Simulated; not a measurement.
# Ag4Si4PrEu, r2SCAN: a self-consistent calculation at fixed positions

Program: an electronic-structure code (development build), plane waves with its own PAW datasets. The cell is a crystal's, with a point defect. It was generated, and needn't be a real material.

## Input

Lengths are in Å, energies in eV and positions fractional. Keys for the starting density, mixing and convergence are left out.

```yaml
crystal:
  lattice:
    - [-2.126202, 6.221264, 5.190111]
    - [4.162079, -0.049827, 0.0243]
    - [2.026547, 2.081175, -5.240191]
  atoms:
    - { symbol: Ag, position: [0.372446, 0.239137, 0.883372] }
    - { symbol: Ag, position: [0.869272, 0.254543, 0.37602] }
    - { symbol: Ag, position: [0.124794, 0.757081, 0.616807] }
    - { symbol: Ag, position: [0.623256, 0.753362, 0.110871] }
    - { symbol: Si, position: [0.188334, 0.396008, 0.425841] }
    - { symbol: Si, position: [0.680919, 0.368403, 0.930802] }
    - { symbol: Si, position: [0.315571, 0.620347, 0.068651] }
    - { symbol: Si, position: [0.811657, 0.617863, 0.569297] }
    - { symbol: Pr, position: [0.994332, 0.983862, 0.011515] }
    - { symbol: Eu, position: [0.490693, 0.997399, 0.487419] }
kpoints:
  mp_grid: { grid: [3, 5, 4], shift: [0.5, 0.5, 0.5] }
magnetization:
  spin_polarized: false
scf:
  occupations: { method: fermi_dirac, width: 0.1281 }
  lower_state_search: standard
hamiltonian:
  pseudopotentials: { kind: paw }
  xc: r2scan
basis:
  ecutwfc: 500
```

## Result

- Free energy: -48695.5706 eV per cell, -4869.5571 eV per atom (its zero depends on the PAW datasets)
- Energy extrapolated to zero smearing: -48695.2312 eV per cell
- Valence electrons: 122
- k-points at the start of the run: 30
- Spin: not polarised

Electrons near each atom are the smooth valence density's integral over a sphere (radii in Å: Ag 1.40, Si 1.40, Pr 1.40, Eu 1.40). The spheres may overlap, only waves up to 11 Å⁻¹ are summed, and the values aren't ionic charges.

| Atom | Electrons |
|---|---|
| Ag 1 | 18.48 |
| Ag 2 | 18.45 |
| Ag 3 | 18.44 |
| Ag 4 | 18.49 |
| Si 5 | 3.57 |
| Si 6 | 3.63 |
| Si 7 | 3.62 |
| Si 8 | 3.55 |
| Pr 9 | 10.38 |
| Eu 10 | 14.72 |

Long-wave Fourier components of the smooth valence density, as its integral over the cell times exp(-iG·r), in electrons:

| h k l | d, Å | Re | Im |
|---|---|---|---|
| 1 0 0 | 7.686 | -4.65 | -0.41 |
| 0 0 1 | 5.376 | -3.13 | -1.96 |
| 1 0 -1 | 5.239 | -42.0 | 1.03 |
| 0 1 0 | 3.882 | 15.1 | 1.03 |
| 1 0 1 | 3.874 | 11.0 | 1.17 |
| 1 -1 -1 | 3.852 | 15.7 | -0.38 |
| 2 0 0 | 3.843 | 12.6 | 1.80 |
| 2 0 -1 | 3.724 | -4.34 | 0.39 |
| 1 -1 0 | 3.707 | -5.38 | -2.20 |
| 0 1 1 | 3.626 | -3.95 | 0.15 |
| 2 -1 -1 | 3.287 | -3.67 | 1.25 |
| 1 1 0 | 3.266 | -4.35 | -0.76 |
| 2 -1 0 | 2.974 | -31.1 | -1.09 |
| 1 1 1 | 2.904 | -31.1 | 0.31 |

This state isn't known to be the ground state.
